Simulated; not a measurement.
# CoO3Bi, PBE: a self-consistent calculation at fixed positions

Program: an electronic-structure code (development build), plane waves with its own PAW datasets. The cell is a known structure type with other elements put in, at an estimated volume. It was generated, and needn't be a real material.

## Input

Lengths are in Å, energies in eV and positions fractional. Keys for the starting density, mixing and convergence are left out.

```yaml
crystal:
  lattice:
    - [3.88909519, 0.0, 0.0]
    - [0.0, 3.88909519, 0.0]
    - [0.0, 0.0, 3.88909519]
  atoms:
    - { symbol: Co, position: [0.0, 0.0, 0.0], spin: 4.0 }
    - { symbol: O, position: [0.5, 0.0, 0.0] }
    - { symbol: O, position: [0.0, 0.5, 0.0] }
    - { symbol: O, position: [0.0, 0.0, 0.5] }
    - { symbol: Bi, position: [0.5, 0.5, 0.5] }
kpoints:
  mp_grid: { grid: [5, 5, 5], shift: [0.5, 0.5, 0.5] }
magnetization:
  spin_polarized: true
scf:
  occupations: { method: fermi_dirac }
hamiltonian:
  pseudopotentials: { kind: paw }
  xc: pbe
basis:
  ecutwfc: 420
```

## Result

- Free energy: -19222.0000 eV per cell, -3844.4000 eV per atom (its zero depends on the PAW datasets)
- Energy extrapolated to zero smearing: -19221.9450 eV per cell
- Valence electrons: 50
- k-points at the start of the run: 10
- Spin: collinear
- Total spin moment of the cell: about 1.7 μB

Electrons near each atom are the smooth valence density's integral over a sphere (radii in Å: Co 1.39, O 0.95, Bi 1.40). The spheres may overlap, only waves up to 11 Å⁻¹ are summed, and the values aren't ionic charges. The spin moments are the program's own, from other spheres that don't overlap.

| Atom | Electrons | Spin moment, μB |
|---|---|---|
| Co 1 | 17.53 | 1.48 |
| O 2 | 5.61 | 0.05 |
| O 3 | 5.61 | 0.05 |
| O 4 | 5.61 | 0.05 |
| Bi 5 | 12.35 | 0.00 |

Long-wave Fourier components of the smooth valence density, as the integral over the cell of the density times exp(-iG·r), in electrons:

| h k l | d, Å | Re | Im |
|---|---|---|---|
| 0 0 1 | 3.889 | 9.19 | 0.00 |
| 0 1 0 | 3.889 | 9.19 | 0.00 |
| 1 0 0 | 3.889 | 9.19 | 0.00 |
| 0 1 1 | 2.750 | 14.7 | 0.00 |
| 0 1 -1 | 2.750 | 14.7 | 0.00 |
| 1 0 1 | 2.750 | 14.7 | 0.00 |
| 1 0 -1 | 2.750 | 14.7 | 0.00 |
| 1 1 0 | 2.750 | 14.7 | 0.00 |
| 1 -1 0 | 2.750 | 14.7 | 0.00 |
| 1 1 1 | 2.245 | -5.36 | 0.00 |
| 1 1 -1 | 2.245 | -5.36 | 0.00 |
| 1 -1 1 | 2.245 | -5.36 | 0.00 |
| 1 -1 -1 | 2.245 | -5.36 | 0.00 |
| 0 0 2 | 1.944 | 22.1 | 0.00 |

This state isn't known to be the ground state.
